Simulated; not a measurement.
# Ir2Eu4Ga6, PBE: a self-consistent calculation at fixed positions

Program: an electronic-structure code (development build), plane waves with its own PAW datasets. The cell is strained, with displaced atoms. It was generated, and needn't be a real material.

## Input

Lengths are in Å, energies in eV and positions fractional. Keys for the starting density, mixing and convergence are left out.

```yaml
crystal:
  lattice:
    - [5.781559, 0.029447, 0.106347]
    - [-2.865278, 5.10715, 0.092007]
    - [0.162768, 0.256577, 8.856415]
  atoms:
    - { symbol: Ir, position: [0.00077, 0.004679, 0.002008] }
    - { symbol: Ir, position: [0.992361, 0.997026, 0.505151] }
    - { symbol: Eu, position: [0.644412, 0.320068, 0.548029] }
    - { symbol: Eu, position: [0.34009, 0.660317, 0.051241] }
    - { symbol: Eu, position: [0.681438, 0.332824, 0.947049] }
    - { symbol: Eu, position: [0.317936, 0.649166, 0.455906] }
    - { symbol: Ga, position: [0.31526, 0.165072, 0.247339] }
    - { symbol: Ga, position: [0.151647, 0.31332, 0.754946] }
    - { symbol: Ga, position: [0.839513, 0.165567, 0.255981] }
    - { symbol: Ga, position: [0.693371, 0.846908, 0.749537] }
    - { symbol: Ga, position: [0.852774, 0.676501, 0.249318] }
    - { symbol: Ga, position: [0.14925, 0.839608, 0.747617] }
kpoints:
  mp_grid: { grid: [4, 4, 2], shift: [0.0, 0.5, 0.0] }
magnetization:
  spin_polarized: false
scf:
  occupations: { method: fermi_dirac }
  lower_state_search: "off"
hamiltonian:
  pseudopotentials: { kind: paw }
  xc: pbe
basis:
  ecutwfc: 420
```

## Result

- Free energy: -81615.8031 eV per cell, -6801.3169 eV per atom (its zero depends on the PAW datasets)
- Energy extrapolated to zero smearing: -81614.1478 eV per cell
- Valence electrons: 180
- k-points at the start of the run: 16
- Spin: not polarised

Electrons near each atom are the smooth valence density's integral over a sphere (radii in Å: Ir 1.40, Eu 1.40, Ga 1.40). The spheres may overlap, only waves up to 11 Å⁻¹ are summed, and the values aren't ionic charges.

| Atom | Electrons |
|---|---|
| Ir 1 | 15.80 |
| Ir 2 | 15.81 |
| Eu 3 | 14.76 |
| Eu 4 | 14.74 |
| Eu 5 | 14.75 |
| Eu 6 | 14.74 |
| Ga 7 | 12.00 |
| Ga 8 | 12.06 |
| Ga 9 | 12.00 |
| Ga 10 | 12.08 |
| Ga 11 | 11.98 |
| Ga 12 | 12.06 |

Long-wave Fourier components of the smooth valence density, as its integral over the cell times exp(-iG·r), in electrons:

| h k l | d, Å | Re | Im |
|---|---|---|---|
| 0 0 1 | 8.841 | -0.40 | 0.85 |
| 0 1 0 | 5.115 | 15.0 | -2.75 |
| 1 0 0 | 5.050 | 18.9 | 0.32 |
| 1 -1 0 | 5.013 | 16.5 | 0.85 |
| 0 1 1 | 4.541 | -4.26 | 2.45 |
| 1 0 1 | 4.503 | 2.96 | 1.69 |
| 0 0 2 | 4.421 | 3.02 | -0.85 |
| 1 -1 1 | 4.368 | -3.73 | 2.33 |
| 1 -1 -1 | 4.354 | 3.46 | -0.16 |
| 0 1 -1 | 4.322 | 3.59 | -2.36 |
| 1 0 -1 | 4.276 | -1.22 | 0.21 |
| 0 1 2 | 3.443 | -5.53 | -1.87 |
| 1 0 2 | 3.429 | -12.0 | 0.91 |
| 1 -1 2 | 3.322 | -7.98 | 0.03 |

This state isn't known to be the ground state.
